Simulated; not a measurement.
# Cd4P6Br2, a composed functional: a self-consistent calculation at fixed positions

Program: an electronic-structure code (development build), plane waves with its own PAW datasets. The cell is a known structure type with other elements put in, at an estimated volume. It was generated, and needn't be a real material.

## Input

Lengths are in Å, energies in eV and positions fractional. Keys for the starting density, mixing and convergence are left out.

```yaml
crystal:
  lattice:
    - [4.068174, 4.606616, 0.0]
    - [4.068174, -4.606616, 0.0]
    - [1.262738, 0.0, -7.310504]
  atoms:
    - { symbol: Cd, position: [0.141, 0.859, 0.0] }
    - { symbol: Cd, position: [0.859, 0.141, 0.5] }
    - { symbol: Cd, position: [0.645, 0.355, 0.931] }
    - { symbol: Cd, position: [0.355, 0.645, 0.431] }
    - { symbol: P, position: [0.19, 0.104, 0.676] }
    - { symbol: P, position: [0.104, 0.19, 0.176] }
    - { symbol: P, position: [0.032, 0.452, 0.96] }
    - { symbol: P, position: [0.452, 0.032, 0.46] }
    - { symbol: P, position: [0.432, 0.344, 0.239] }
    - { symbol: P, position: [0.344, 0.432, 0.739] }
    - { symbol: Br, position: [0.614, 0.866, 0.94] }
    - { symbol: Br, position: [0.866, 0.614, 0.44] }
kpoints:
  mp_grid: { grid: [3, 3, 3], shift: [0.5, 0.5, 0.5] }
magnetization:
  spin_polarized: false
scf:
  occupations: { method: fermi_dirac, width: 0.0564 }
  lower_state_search: "off"
hamiltonian:
  pseudopotentials: { kind: paw }
  xc: { exchange: r2scan, correlation: pbe }
basis:
  ecutwfc: 500
```

## Result

- Free energy: -43216.0561 eV per cell, -3601.3380 eV per atom (its zero depends on the PAW datasets)
- Energy extrapolated to zero smearing: -43216.0561 eV per cell
- Valence electrons: 124
- k-points at the start of the run: 10
- Spin: not polarised

Electrons near each atom are the smooth valence density's integral over a sphere (radii in Å: Cd 1.40, P 1.39, Br 1.40). The spheres may overlap, only waves up to 11 Å⁻¹ are summed, and the values aren't ionic charges.

| Atom | Electrons |
|---|---|
| Cd 1 | 18.70 |
| Cd 2 | 18.70 |
| Cd 3 | 18.83 |
| Cd 4 | 18.83 |
| P 5 | 4.69 |
| P 6 | 4.69 |
| P 7 | 4.63 |
| P 8 | 4.63 |
| P 9 | 4.64 |
| P 10 | 4.64 |
| Br 11 | 6.11 |
| Br 12 | 6.11 |

Long-wave Fourier components of the smooth valence density, as the integral over the cell of the density times exp(-iG·r), in electrons:

| h k l | d, Å | Re | Im |
|---|---|---|---|
| 0 1 0 | 6.048 | -0.85 | -4.69 |
| 1 0 0 | 6.048 | -0.85 | -4.69 |
| 0 1 1 | 4.985 | 8.54 | 2.62 |
| 1 0 1 | 4.985 | -8.54 | -2.62 |
| 1 -1 0 | 4.607 | -9.53 | 0.00 |
| 0 1 -1 | 4.391 | -8.57 | 0.35 |
| 1 0 -1 | 4.391 | 8.57 | -0.35 |
| 1 1 0 | 4.009 | 48.0 | -1.57 |
| 1 -1 1 | 3.897 | 8.57 | -46.4 |
| 1 -1 -1 | 3.897 | -8.57 | -46.4 |
| 0 0 2 | 3.655 | 51.7 | 26.0 |
| 0 1 2 | 3.323 | 2.44 | -7.96 |
| 1 0 2 | 3.323 | 2.44 | -7.96 |
| 0 2 0 | 3.024 | -9.15 | 0.34 |

This state isn't known to be the ground state.
